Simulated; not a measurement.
# YbAu2, r2SCAN0: a self-consistent calculation at fixed positions

Program: an electronic-structure code (development build), plane waves with its own PAW datasets. The system is an isolated atom, molecule or cluster in a periodic box.

## Input

Lengths are in Å, energies in eV and positions fractional. Keys for the starting density, mixing and convergence are left out.

```yaml
crystal:
  lattice:
    - [14.056332, 0.0, 0.0]
    - [0.0, 14.056332, 0.0]
    - [0.0, 0.0, 14.056332]
  atoms:
    - { symbol: Yb, position: [0.5, 0.5, 0.5] }
    - { symbol: Au, position: [0.395800441, 0.5, 0.323069846] }
    - { symbol: Au, position: [0.5, 0.328262399, 0.609696696] }
kpoints:
  mp_grid: { grid: [1, 1, 1], shift: [0, 0, 0] }
magnetization:
  spin_polarized: false
scf:
  occupations: { method: gaussian, width: 0.0102 }
hamiltonian:
  pseudopotentials: { kind: paw }
  xc: r2scan0
basis:
  ecutwfc: 500
```

## Result

- Free energy: -40118.4826 eV per cell, -13372.8275 eV per atom (its zero depends on the PAW datasets)
- Valence electrons: 62
- k-points at the start of the run: 1
- Spin: not polarised

Electrons near each atom are the smooth valence density's integral over a sphere (radii in Å: Yb 1.40, Au 1.40). The spheres may overlap, only waves up to 11 Å⁻¹ are summed, and the values aren't ionic charges.

| Atom | Electrons |
|---|---|
| Yb 1 | 22.00 |
| Au 2 | 17.78 |
| Au 3 | 17.78 |

Long-wave Fourier components of the smooth valence density, as its integral over the cell times exp(-iG·r), in electrons:

| h k l | d, Å | Re | Im |
|---|---|---|---|
| 0 0 1 | 14.056 | -45.8 | -4.98 |
| 0 1 0 | 14.056 | -50.7 | -16.7 |
| 1 0 0 | 14.056 | -56.7 | -11.5 |
| 0 1 1 | 9.939 | 47.7 | 23.6 |
| 0 1 -1 | 9.939 | 27.0 | 1.70 |
| 1 0 1 | 9.939 | 33.1 | 6.55 |
| 1 0 -1 | 9.939 | 53.2 | 3.59 |
| 1 1 0 | 9.939 | 45.8 | 27.5 |
| 1 -1 0 | 9.939 | 45.8 | -5.06 |
| 1 1 1 | 8.115 | -35.3 | -24.6 |
| 1 1 -1 | 8.115 | -34.7 | -9.87 |
| 1 -1 1 | 8.115 | -15.0 | -0.01 |
| 1 -1 -1 | 8.115 | -54.8 | 14.7 |
| 0 0 2 | 7.028 | 14.4 | -3.07 |

This state isn't known to be the ground state.
